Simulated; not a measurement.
# MgSe2Pb, PBE: a self-consistent calculation at fixed positions

Program: an electronic-structure code (development build), plane waves with its own PAW datasets. The cell is a known structure type with other elements put in, at an estimated volume. It was generated, and needn't be a real material.

## Input

Lengths are in Å, energies in eV and positions fractional. Keys for the starting density, mixing and convergence are left out.

```yaml
crystal:
  lattice:
    - [3.410319, 0.0, 0.0]
    - [-1.70516, 2.953426, 0.0]
    - [0.0, 0.0, 9.269326]
  atoms:
    - { symbol: Mg, position: [0.3333, 0.6667, 0.5] }
    - { symbol: Se, position: [0.0, 0.0, 0.31] }
    - { symbol: Se, position: [0.0, 0.0, 0.69] }
    - { symbol: Pb, position: [0.0, 0.0, 0.0] }
kpoints:
  mp_grid: { grid: [6, 6, 2], shift: [0.0, 0.0, 0.0] }
magnetization:
  spin_polarized: false
scf:
  occupations: { method: fermi_dirac }
  lower_state_search: "off"
hamiltonian:
  pseudopotentials: { kind: paw }
  xc: pbe
basis:
  ecutwfc: 420
```

## Result

- Free energy: -24769.8068 eV per cell, -6192.4517 eV per atom (its zero depends on the PAW datasets)
- Energy extrapolated to zero smearing: -24769.7660 eV per cell
- Valence electrons: 56
- k-points at the start of the run: 26
- Spin: not polarised

Electrons near each atom are the smooth valence density's integral over a sphere (radii in Å: Mg 1.40, Se 1.40, Pb 1.40). The spheres may overlap, only waves up to 11 Å⁻¹ are summed, and the values aren't ionic charges.

| Atom | Electrons |
|---|---|
| Mg 1 | 9.16 |
| Se 2 | 14.98 |
| Se 3 | 14.98 |
| Pb 4 | 11.96 |

Long-wave Fourier components of the smooth valence density, as its integral over the cell times exp(-iG·r), in electrons:

| h k l | d, Å | Re | Im |
|---|---|---|---|
| 0 0 1 | 9.269 | -7.82 | 0.00 |
| 0 0 2 | 4.635 | -0.92 | 0.00 |
| 0 0 3 | 3.090 | 20.8 | 0.00 |
| 0 1 0 | 2.953 | 25.3 | 6.12 |
| 1 0 0 | 2.953 | 25.3 | -6.12 |
| 1 -1 0 | 2.953 | 25.3 | 6.11 |
| 0 1 1 | 2.814 | 2.66 | -5.98 |
| 0 1 -1 | 2.814 | 2.66 | -5.98 |
| 1 0 1 | 2.814 | 2.66 | 5.98 |
| 1 0 -1 | 2.814 | 2.66 | 5.98 |
| 1 -1 1 | 2.814 | 2.67 | -5.98 |
| 1 -1 -1 | 2.814 | 2.67 | -5.98 |
| 0 1 2 | 2.491 | -11.0 | 5.63 |
| 0 1 -2 | 2.491 | -11.0 | 5.63 |

This state isn't known to be the ground state.
